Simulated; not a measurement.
# Y2O4Cu2, r2SCAN: a self-consistent calculation at fixed positions

Program: an electronic-structure code (development build), plane waves with its own PAW datasets. The cell is strained, with displaced atoms. It was generated, and needn't be a real material.

## Input

Lengths are in Å, energies in eV and positions fractional. Keys for the starting density, mixing and convergence are left out.

```yaml
crystal:
  lattice:
    - [1.674073, 3.024125, 0.069964]
    - [-1.717115, 3.048976, -0.02132]
    - [0.29415, 0.090499, 11.246678]
  atoms:
    - { symbol: "Y", position: [0.028091, 0.989477, 0.006443] }
    - { symbol: "Y", position: [0.993, 0.01073, 0.504875] }
    - { symbol: O, position: [0.303028, 0.337949, 0.084212] }
    - { symbol: O, position: [0.704937, 0.654323, 0.59032] }
    - { symbol: O, position: [0.330167, 0.343813, 0.401855] }
    - { symbol: O, position: [0.668537, 0.610799, 0.906723] }
    - { symbol: Cu, position: [0.32826, 0.35553, 0.241146] }
    - { symbol: Cu, position: [0.675037, 0.652759, 0.728915] }
kpoints:
  mp_grid: { grid: [6, 6, 2], shift: [0.5, 0.0, 0.0] }
magnetization:
  spin_polarized: false
scf:
  occupations: { method: fermi_dirac }
hamiltonian:
  pseudopotentials: { kind: paw }
  xc: r2scan
basis:
  ecutwfc: 500
```

## Result

- Free energy: -23264.8736 eV per cell, -2908.1092 eV per atom (its zero depends on the PAW datasets)
- Energy extrapolated to zero smearing: -23264.8736 eV per cell
- Valence electrons: 84
- k-points at the start of the run: 36
- Spin: not polarised

Electrons near each atom are the smooth valence density's integral over a sphere (radii in Å: Y 1.40, O 0.95, Cu 1.40). The spheres may overlap, only waves up to 11 Å⁻¹ are summed, and the values aren't ionic charges.

| Atom | Electrons |
|---|---|
| Y 1 | 9.25 |
| Y 2 | 9.14 |
| O 3 | 5.88 |
| O 4 | 6.06 |
| O 5 | 5.78 |
| O 6 | 5.75 |
| Cu 7 | 19.19 |
| Cu 8 | 19.68 |

Long-wave Fourier components of the smooth valence density, as the integral over the cell of the density times exp(-iG·r), in electrons:

| h k l | d, Å | Re | Im |
|---|---|---|---|
| 0 0 1 | 11.233 | -1.16 | -0.19 |
| 0 0 2 | 5.617 | -7.99 | -7.08 |
| 0 0 3 | 3.744 | 4.54 | 0.91 |
| 1 1 0 | 3.036 | -10.9 | -0.67 |
| 0 1 0 | 2.977 | -17.8 | -0.57 |
| 1 1 1 | 2.943 | 35.6 | 0.70 |
| 1 0 0 | 2.939 | -10.2 | -0.49 |
| 1 1 -1 | 2.919 | -32.5 | 1.26 |
| 0 1 -1 | 2.906 | 30.3 | -2.47 |
| 1 0 1 | 2.882 | -33.8 | -3.96 |
| 0 1 1 | 2.851 | -30.3 | -2.51 |
| 0 0 4 | 2.808 | 24.3 | 7.71 |
| 1 0 -1 | 2.807 | 33.6 | -4.62 |
| 1 1 2 | 2.690 | 16.0 | 2.31 |

This state isn't known to be the ground state.
